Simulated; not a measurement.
# Cu5Y, PBE: a self-consistent calculation at fixed positions

Program: an electronic-structure code (development build), plane waves with its own PAW datasets. The cell is disordered. It was generated, and needn't be a real material.

## Input

Lengths are in Å, energies in eV and positions fractional. Keys for the starting density, mixing and convergence are left out.

```yaml
crystal:
  lattice:
    - [4.514423, -0.456013, 0.156921]
    - [-0.737695, 4.559695, 0.404812]
    - [-0.18244, 0.170084, 4.50039]
  atoms:
    - { symbol: Cu, position: [0.712533, 0.102676, 0.139481] }
    - { symbol: Cu, position: [0.533069, 0.336235, 0.522445] }
    - { symbol: Cu, position: [0.836097, 0.600765, 0.88188] }
    - { symbol: Cu, position: [0.319771, 0.425752, 0.047949] }
    - { symbol: Cu, position: [0.991946, 0.2143, 0.677858] }
    - { symbol: "Y", position: [0.143634, 0.81952, 0.355258] }
kpoints:
  mp_grid: { grid: [4, 4, 4], shift: [0.0, 0.0, 0.0] }
magnetization:
  spin_polarized: false
scf:
  occupations: { method: fermi_dirac }
  lower_state_search: "off"
hamiltonian:
  pseudopotentials: { kind: paw }
  xc: pbe
basis:
  ecutwfc: 420
```

## Result

- Free energy: -36973.7294 eV per cell, -6162.2882 eV per atom (its zero depends on the PAW datasets)
- Energy extrapolated to zero smearing: -36973.6858 eV per cell
- Valence electrons: 106
- k-points at the start of the run: 36
- Spin: not polarised

Electrons near each atom are the smooth valence density's integral over a sphere (radii in Å: Cu 1.40, Y 1.40). The spheres may overlap, only waves up to 11 Å⁻¹ are summed, and the values aren't ionic charges.

| Atom | Electrons |
|---|---|
| Cu 1 | 18.65 |
| Cu 2 | 18.74 |
| Cu 3 | 18.74 |
| Cu 4 | 18.73 |
| Cu 5 | 18.78 |
| Y 6 | 9.06 |

Long-wave Fourier components of the smooth valence density, as its integral over the cell times exp(-iG·r), in electrons:

| h k l | d, Å | Re | Im |
|---|---|---|---|
| 0 0 1 | 4.467 | 10.4 | 4.92 |
| 0 1 0 | 4.445 | -16.7 | -31.4 |
| 1 0 0 | 4.390 | 2.57 | 13.8 |
| 1 -1 0 | 3.619 | 6.70 | -0.96 |
| 0 1 1 | 3.383 | -5.29 | -3.24 |
| 1 0 1 | 3.171 | -2.87 | 23.5 |
| 1 0 -1 | 3.093 | 9.14 | -13.2 |
| 0 1 -1 | 2.961 | -12.5 | 22.9 |
| 1 -1 -1 | 2.941 | -4.67 | 3.10 |
| 1 1 0 | 2.788 | 10.2 | 19.4 |
| 1 -1 1 | 2.699 | 5.18 | 23.3 |
| 1 1 1 | 2.478 | 8.59 | 1.11 |
| 1 1 -1 | 2.267 | -43.4 | 21.3 |
| 0 0 2 | 2.234 | 12.3 | -16.5 |

This state isn't known to be the ground state.
